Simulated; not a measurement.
# Ni2Cl4, revPBE0: a self-consistent calculation at fixed positions

Program: an electronic-structure code (development build), plane waves with its own PAW datasets. The cell is strained, with displaced atoms. It was generated, and needn't be a real material.

## Input

Lengths are in Å, energies in eV and positions fractional. Keys for the starting density, mixing and convergence are left out.

```yaml
crystal:
  lattice:
    - [5.343674, 3.077008, 0.002647]
    - [-1.787684, 3.088196, -0.013377]
    - [1.794292, 1.008025, 5.831667]
  atoms:
    - { symbol: Ni, position: [0.001011, 0.001805, 0.99179], spin: 2.0 }
    - { symbol: Ni, position: [0.49681, 0.517466, 0.987459], spin: 2.0 }
    - { symbol: Cl, position: [0.237976, 0.517275, 0.76183], spin: 0.0 }
    - { symbol: Cl, position: [0.756928, 0.936738, 0.746282], spin: 0.0 }
    - { symbol: Cl, position: [0.250487, 0.002794, 0.251405], spin: 0.0 }
    - { symbol: Cl, position: [0.743231, 0.492731, 0.265314], spin: 0.0 }
kpoints:
  mp_grid: { grid: [3, 5, 3], shift: [0, 0, 0] }
magnetization:
  spin_polarized: true
scf:
  occupations: { method: fermi_dirac }
hamiltonian:
  pseudopotentials: { kind: paw }
  xc: revpbe0
basis:
  ecutwfc: 420
```

## Result

- Free energy: -16017.1318 eV per cell, -2669.5220 eV per atom (its zero depends on the PAW datasets)
- Energy extrapolated to zero smearing: -16017.1318 eV per cell
- Valence electrons: 64
- k-points at the start of the run: 23
- Spin: collinear
- Total spin moment of the cell: about 4.0 μB

Electrons near each atom are the smooth valence density's integral over a sphere (radii in Å: Ni 1.38, Cl 1.28). The spheres may overlap, only waves up to 11 Å⁻¹ are summed, and the values aren't ionic charges. The spin moments are the program's own, from other spheres that don't overlap.

| Atom | Electrons | Spin moment, μB |
|---|---|---|
| Ni 1 | 16.93 | 1.72 |
| Ni 2 | 16.92 | 1.72 |
| Cl 3 | 6.27 | 0.12 |
| Cl 4 | 6.25 | 0.11 |
| Cl 5 | 6.22 | 0.12 |
| Cl 6 | 6.20 | 0.12 |

Long-wave Fourier components of the smooth valence density, as its integral over the cell times exp(-iG·r), in electrons:

| h k l | d, Å | Re | Im |
|---|---|---|---|
| 0 0 1 | 5.831 | 32.2 | 2.05 |
| 1 0 0 | 5.814 | 0.43 | -0.39 |
| 1 0 1 | 5.042 | 0.06 | -0.96 |
| 0 1 0 | 3.568 | -0.22 | 3.31 |
| 1 0 -1 | 3.566 | 0.09 | -1.51 |
| 0 1 -1 | 3.054 | 2.22 | 1.99 |
| 1 0 2 | 3.044 | -0.04 | -1.08 |
| 1 1 0 | 3.042 | 26.0 | -1.67 |
| 1 -1 0 | 3.041 | 27.7 | 1.42 |
| 2 0 1 | 3.037 | 26.9 | 2.13 |
| 0 1 1 | 3.033 | -2.03 | 0.76 |
| 1 -1 1 | 2.921 | 13.0 | 4.85 |
| 0 0 2 | 2.915 | 12.9 | 4.53 |
| 2 0 0 | 2.907 | 13.1 | -0.12 |

This state isn't known to be the ground state.
